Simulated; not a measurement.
# S8Ge8C8Ca4, r2SCAN: a self-consistent calculation at fixed positions

Program: an electronic-structure code (development build), plane waves with its own PAW datasets. The cell is disordered. It was generated, and needn't be a real material.

## Input

Lengths are in Å, energies in eV and positions fractional. Keys for the starting density, mixing and convergence are left out.

```yaml
crystal:
  lattice:
    - [6.823811, 0.240521, 1.151284]
    - [0.29224, 10.198211, 0.748878]
    - [-1.856904, 0.426827, 8.24382]
  atoms:
    - { symbol: S, position: [0.164814, 0.486753, 0.156472] }
    - { symbol: S, position: [0.45983, 0.045439, 0.1117] }
    - { symbol: S, position: [0.333298, 0.300288, 0.006689] }
    - { symbol: S, position: [0.935237, 0.071948, 0.486643] }
    - { symbol: S, position: [0.465615, 0.909508, 0.864083] }
    - { symbol: S, position: [0.121553, 0.764509, 0.250501] }
    - { symbol: S, position: [0.084553, 0.545501, 0.447166] }
    - { symbol: S, position: [0.09386, 0.018714, 0.056774] }
    - { symbol: Ge, position: [0.973798, 0.260158, 0.161253] }
    - { symbol: Ge, position: [0.786678, 0.470281, 0.878705] }
    - { symbol: Ge, position: [0.754304, 0.750538, 0.377523] }
    - { symbol: Ge, position: [0.437561, 0.594722, 0.33662] }
    - { symbol: Ge, position: [0.776178, 0.551239, 0.17567] }
    - { symbol: Ge, position: [0.099764, 0.36424, 0.733883] }
    - { symbol: Ge, position: [0.171331, 0.086926, 0.747076] }
    - { symbol: Ge, position: [0.485298, 0.961117, 0.427905] }
    - { symbol: C, position: [0.883685, 0.957649, 0.26112] }
    - { symbol: C, position: [0.493686, 0.197099, 0.310743] }
    - { symbol: C, position: [0.428829, 0.323285, 0.659985] }
    - { symbol: C, position: [0.37488, 0.541732, 0.627283] }
    - { symbol: C, position: [0.487975, 0.628504, 0.839098] }
    - { symbol: C, position: [0.860015, 0.617801, 0.637434] }
    - { symbol: C, position: [0.494207, 0.718125, 0.066548] }
    - { symbol: C, position: [0.723853, 0.953482, 0.659388] }
    - { symbol: Ca, position: [0.167009, 0.801722, 0.604261] }
    - { symbol: Ca, position: [0.88329, 0.784444, 0.93595] }
    - { symbol: Ca, position: [0.753357, 0.354349, 0.47639] }
    - { symbol: Ca, position: [0.730679, 0.163695, 0.862752] }
kpoints:
  mp_grid: { grid: [3, 2, 2], shift: [0.5, 0.5, 0.0] }
magnetization:
  spin_polarized: false
scf:
  occupations: { method: cold, width: 0.2187 }
  lower_state_search: "off"
hamiltonian:
  pseudopotentials: { kind: paw }
  xc: r2scan
basis:
  ecutwfc: 500
```

## Result

- Free energy: -50931.0036 eV per cell, -1818.9644 eV per atom (its zero depends on the PAW datasets)
- Energy extrapolated to zero smearing: -50931.0109 eV per cell
- Valence electrons: 232
- k-points at the start of the run: 6
- Spin: not polarised

Electrons near each atom are the smooth valence density's integral over a sphere (radii in Å: S 1.32, Ge 1.40, C 1.06, Ca 1.40). The spheres may overlap, only waves up to 11 Å⁻¹ are summed, and the values aren't ionic charges.

| Atom | Electrons |
|---|---|
| S 1 | 5.08 |
| S 2 | 5.05 |
| S 3 | 4.98 |
| S 4 | 5.09 |
| S 5 | 5.08 |
| S 6 | 5.13 |
| S 7 | 5.15 |
| S 8 | 5.13 |
| Ge 9 | 12.42 |
| Ge 10 | 12.62 |
| Ge 11 | 12.56 |
| Ge 12 | 12.58 |
| Ge 13 | 12.72 |
| Ge 14 | 12.58 |
| Ge 15 | 12.53 |
| Ge 16 | 12.51 |
| C 17 | 3.07 |
| C 18 | 3.03 |
| C 19 | 3.11 |
| C 20 | 3.10 |
| C 21 | 3.05 |
| C 22 | 3.15 |
| C 23 | 3.08 |
| C 24 | 3.15 |
| Ca 25 | 8.31 |
| Ca 26 | 8.29 |
| Ca 27 | 8.33 |
| Ca 28 | 8.31 |

Long-wave Fourier components of the smooth valence density, as its integral over the cell times exp(-iG·r), in electrons:

| h k l | d, Å | Re | Im |
|---|---|---|---|
| 0 1 0 | 10.128 | -12.7 | 2.83 |
| 0 0 1 | 8.389 | -3.86 | -6.64 |
| 1 0 0 | 6.892 | 14.4 | 16.4 |
| 0 1 1 | 6.878 | 16.2 | -7.85 |
| 0 1 -1 | 6.111 | -26.1 | -26.2 |
| 1 1 0 | 5.927 | -16.6 | -32.7 |
| 1 0 -1 | 5.494 | -2.73 | -4.45 |
| 1 -1 0 | 5.493 | 1.73 | 0.72 |
| 1 0 1 | 5.171 | 28.0 | 18.4 |
| 0 2 0 | 5.064 | 11.1 | -3.47 |
| 1 1 1 | 4.880 | -4.04 | -14.0 |
| 1 -1 -1 | 4.856 | 0.53 | -7.86 |
| 1 1 -1 | 4.803 | -4.98 | -13.1 |
| 0 2 1 | 4.585 | -18.7 | 0.07 |

This state isn't known to be the ground state.
